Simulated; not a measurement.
# Bi8As4, r2SCAN: a self-consistent calculation at fixed positions

Program: an electronic-structure code (development build), plane waves with its own PAW datasets. The cell is a known structure type with other elements put in, at an estimated volume. It was generated, and needn't be a real material.

## Input

Lengths are in Å, energies in eV and positions fractional. Keys for the starting density, mixing and convergence are left out.

```yaml
crystal:
  lattice:
    - [3.12489, 5.412464, 0.0]
    - [-3.12489, 5.412464, 0.0]
    - [0.0, 0.0, 10.132442]
  atoms:
    - { symbol: Bi, position: [0.0, 0.0, 0.0] }
    - { symbol: Bi, position: [0.0, 0.0, 0.5] }
    - { symbol: Bi, position: [0.833, 0.833, 0.25] }
    - { symbol: Bi, position: [0.167, 0.666, 0.75] }
    - { symbol: Bi, position: [0.334, 0.833, 0.25] }
    - { symbol: Bi, position: [0.167, 0.167, 0.75] }
    - { symbol: Bi, position: [0.833, 0.334, 0.25] }
    - { symbol: Bi, position: [0.666, 0.167, 0.75] }
    - { symbol: As, position: [0.3333, 0.3334, 0.063] }
    - { symbol: As, position: [0.6666, 0.6667, 0.563] }
    - { symbol: As, position: [0.3333, 0.3334, 0.437] }
    - { symbol: As, position: [0.6667, 0.6667, 0.937] }
kpoints:
  mp_grid: { grid: [4, 4, 2], shift: [0.0, 0.0, 0.0] }
magnetization:
  spin_polarized: false
scf:
  occupations: { method: fermi_dirac, width: 0.0364 }
  lower_state_search: "off"
hamiltonian:
  pseudopotentials: { kind: paw }
  xc: r2scan
basis:
  ecutwfc: 500
```

## Result

- Free energy: -118736.7383 eV per cell, -9894.7282 eV per atom (its zero depends on the PAW datasets)
- Energy extrapolated to zero smearing: -118736.7136 eV per cell
- Valence electrons: 180
- k-points at the start of the run: 14
- Spin: not polarised

Electrons near each atom are the smooth valence density's integral over a sphere (radii in Å: Bi 1.40, As 1.40). The spheres may overlap, only waves up to 11 Å⁻¹ are summed, and the values aren't ionic charges.

| Atom | Electrons |
|---|---|
| Bi 1 | 12.83 |
| Bi 2 | 12.83 |
| Bi 3 | 12.84 |
| Bi 4 | 12.84 |
| Bi 5 | 12.84 |
| Bi 6 | 12.84 |
| Bi 7 | 12.84 |
| Bi 8 | 12.84 |
| As 9 | 13.58 |
| As 10 | 13.58 |
| As 11 | 13.58 |
| As 12 | 13.58 |

Long-wave Fourier components of the smooth valence density, as its integral over the cell times exp(-iG·r), in electrons:

| h k l | d, Å | Re | Im |
|---|---|---|---|
| 0 1 0 | 5.412 | 9.56 | 0.01 |
| 1 0 0 | 5.412 | 9.57 | 0.00 |
| 1 1 0 | 5.412 | 9.57 | 0.00 |
| 0 0 2 | 5.066 | -10.5 | 0.00 |
| 0 1 1 | 4.774 | 2.82 | 0.01 |
| 0 1 -1 | 4.774 | -2.82 | -0.01 |
| 1 0 1 | 4.774 | 2.83 | 0.00 |
| 1 0 -1 | 4.774 | -2.81 | 0.01 |
| 1 1 1 | 4.774 | -2.83 | 0.00 |
| 1 1 -1 | 4.774 | 2.81 | 0.01 |
| 0 1 2 | 3.699 | -6.23 | 0.00 |
| 0 1 -2 | 3.699 | -6.23 | 0.00 |
| 1 0 2 | 3.699 | -6.23 | 0.00 |
| 1 0 -2 | 3.699 | -6.23 | -0.01 |

This state isn't known to be the ground state.
